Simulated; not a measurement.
# Pb4Au4Ho4, PBE: a self-consistent calculation at fixed positions

Program: an electronic-structure code (development build), plane waves with its own PAW datasets. The cell is disordered. It was generated, and needn't be a real material.

## Input

Lengths are in Å, energies in eV and positions fractional. Keys for the starting density, mixing and convergence are left out.

```yaml
crystal:
  lattice:
    - [7.676334, -0.619207, 0.221746]
    - [-0.611551, 5.663231, -0.441917]
    - [-0.399255, 0.188569, 7.760103]
  atoms:
    - { symbol: Pb, position: [0.97402, 0.805106, 0.886027] }
    - { symbol: Pb, position: [0.264937, 0.86768, 0.6472] }
    - { symbol: Pb, position: [0.593339, 0.769729, 0.789236] }
    - { symbol: Pb, position: [0.451379, 0.388181, 0.008251] }
    - { symbol: Au, position: [0.928246, 0.969037, 0.553475] }
    - { symbol: Au, position: [0.680467, 0.070718, 0.086735] }
    - { symbol: Au, position: [0.092783, 0.356674, 0.898539] }
    - { symbol: Au, position: [0.279848, 0.77684, 0.087244] }
    - { symbol: Ho, position: [0.921575, 0.53714, 0.2362] }
    - { symbol: Ho, position: [0.63824, 0.272672, 0.620276] }
    - { symbol: Ho, position: [0.552112, 0.737048, 0.381114] }
    - { symbol: Ho, position: [0.242995, 0.212686, 0.341237] }
kpoints:
  mp_grid: { grid: [3, 3, 3], shift: [0.0, 0.5, 0.0] }
magnetization:
  spin_polarized: false
scf:
  occupations: { method: fermi_dirac }
  lower_state_search: "off"
hamiltonian:
  pseudopotentials: { kind: paw }
  xc: pbe
basis:
  ecutwfc: 420
```

## Result

- Free energy: -145492.1110 eV per cell, -12124.3426 eV per atom (its zero depends on the PAW datasets)
- Energy extrapolated to zero smearing: -145490.6790 eV per cell
- Valence electrons: 216
- k-points at the start of the run: 14
- Spin: not polarised

Electrons near each atom are the smooth valence density's integral over a sphere (radii in Å: Pb 1.40, Au 1.40, Ho 1.40). The spheres may overlap, only waves up to 11 Å⁻¹ are summed, and the values aren't ionic charges.

| Atom | Electrons |
|---|---|
| Pb 1 | 12.12 |
| Pb 2 | 12.14 |
| Pb 3 | 12.24 |
| Pb 4 | 12.13 |
| Au 5 | 17.84 |
| Au 6 | 17.79 |
| Au 7 | 17.77 |
| Au 8 | 17.87 |
| Ho 9 | 18.88 |
| Ho 10 | 18.93 |
| Ho 11 | 18.97 |
| Ho 12 | 18.91 |

Long-wave Fourier components of the smooth valence density, as its integral over the cell times exp(-iG·r), in electrons:

| h k l | d, Å | Re | Im |
|---|---|---|---|
| 0 0 1 | 7.759 | 8.06 | -7.58 |
| 1 0 0 | 7.562 | -4.33 | 0.15 |
| 0 1 0 | 5.603 | 10.5 | 9.30 |
| 1 0 -1 | 5.510 | 14.6 | -15.6 |
| 1 0 1 | 5.326 | -1.74 | -9.08 |
| 1 -1 0 | 4.977 | -3.19 | 7.83 |
| 0 1 -1 | 4.662 | -18.7 | -10.4 |
| 0 1 1 | 4.432 | -16.7 | 14.7 |
| 1 -1 1 | 4.237 | -23.1 | 15.7 |
| 1 -1 -1 | 4.143 | -26.5 | 5.43 |
| 1 1 0 | 4.141 | -2.52 | 1.33 |
| 0 0 2 | 3.880 | 8.09 | -5.17 |
| 2 0 0 | 3.781 | 5.86 | -19.1 |
| 1 1 -1 | 3.745 | 3.22 | -7.46 |

This state isn't known to be the ground state.
